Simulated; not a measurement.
# Hg2Na6Se4, RPBE with spin-orbit coupling: a self-consistent calculation at fixed positions

Program: an electronic-structure code (development build), plane waves with its own PAW datasets. The cell is a known structure type with other elements put in, at an estimated volume. It was generated, and needn't be a real material.

## Input

Lengths are in Å, energies in eV and positions fractional. Keys for the starting density, mixing and convergence are left out.

```yaml
crystal:
  lattice:
    - [0.0, 0.0, 7.211854]
    - [6.67222, 0.0, 0.0]
    - [3.33611, 6.578621, -3.605927]
  atoms:
    - { symbol: Hg, position: [0.0, 0.0, 0.0] }
    - { symbol: Hg, position: [0.5, 0.0, 0.0] }
    - { symbol: Na, position: [0.25, 0.5, 0.0] }
    - { symbol: Na, position: [0.75, 0.5, 0.0] }
    - { symbol: Se, position: [0.1303, 0.138, 0.2606] }
    - { symbol: Se, position: [0.8697, 0.862, 0.7394] }
    - { symbol: Se, position: [0.3697, 0.3986, 0.7394] }
    - { symbol: Se, position: [0.6303, 0.6014, 0.2606] }
    - { symbol: Na, position: [0.4797, 0.7703, 0.4594] }
    - { symbol: Na, position: [0.0203, 0.2297, 0.5406] }
    - { symbol: Na, position: [0.5203, 0.2297, 0.5406] }
    - { symbol: Na, position: [0.9797, 0.7703, 0.4594] }
kpoints:
  mp_grid: { grid: [3, 3, 3], shift: [0.0, 0.0, 0.5] }
magnetization:
  noncollinear: true
  spin_orbit: true
scf:
  occupations: { method: gaussian, width: 0.0364 }
hamiltonian:
  pseudopotentials: { kind: paw_fr }
  xc: rpbe
basis:
  ecutwfc: 420
```

## Result

- Free energy: -58580.6929 eV per cell, -4881.7244 eV per atom (its zero depends on the PAW datasets)
- Energy extrapolated to zero smearing: -58580.6886 eV per cell
- Valence electrons: 158
- k-points at the start of the run: 27 (the crystal's symmetry wasn't imposed)
- Spin: spinor wavefunctions, with every site's spin moment under 0.01 μB

Electrons near each atom are the smooth valence density's integral over a sphere (radii in Å: Hg 1.40, Na 1.40, Se 1.40). The spheres may overlap, only waves up to 11 Å⁻¹ are summed, and the values aren't ionic charges.

| Atom | Electrons |
|---|---|
| Hg 1 | 18.67 |
| Hg 2 | 18.67 |
| Na 3 | 8.25 |
| Na 4 | 8.25 |
| Se 5 | 15.12 |
| Se 6 | 15.12 |
| Se 7 | 15.12 |
| Se 8 | 15.12 |
| Na 9 | 8.28 |
| Na 10 | 8.28 |
| Na 11 | 8.28 |
| Na 12 | 8.28 |

Long-wave Fourier components of the smooth valence density, as its integral over the cell times exp(-iG·r), in electrons:

| h k l | d, Å | Re | Im |
|---|---|---|---|
| 0 0 1 | 6.579 | 16.5 | 0.00 |
| 0 1 0 | 5.951 | 18.4 | 0.00 |
| 0 1 1 | 5.951 | 18.4 | 0.00 |
| 1 -1 0 | 3.929 | 50.4 | 0.00 |
| 1 1 1 | 3.929 | -50.4 | 0.00 |
| 1 1 -1 | 3.929 | 50.4 | 0.00 |
| 1 -1 -2 | 3.929 | -50.4 | 0.00 |
| 0 1 -1 | 3.665 | 8.17 | 0.00 |
| 0 1 2 | 3.665 | 8.17 | 0.00 |
| 2 0 -1 | 3.606 | 34.5 | 0.00 |
| 0 2 1 | 3.336 | 23.1 | 0.00 |
| 0 0 2 | 3.289 | 18.7 | 0.00 |
| 2 0 0 | 3.162 | 35.7 | 0.00 |
| 2 0 -2 | 3.162 | 35.7 | 0.00 |

A later search on this cell and these settings reached a state 2.0 meV per atom lower, so the state above isn't the ground state.
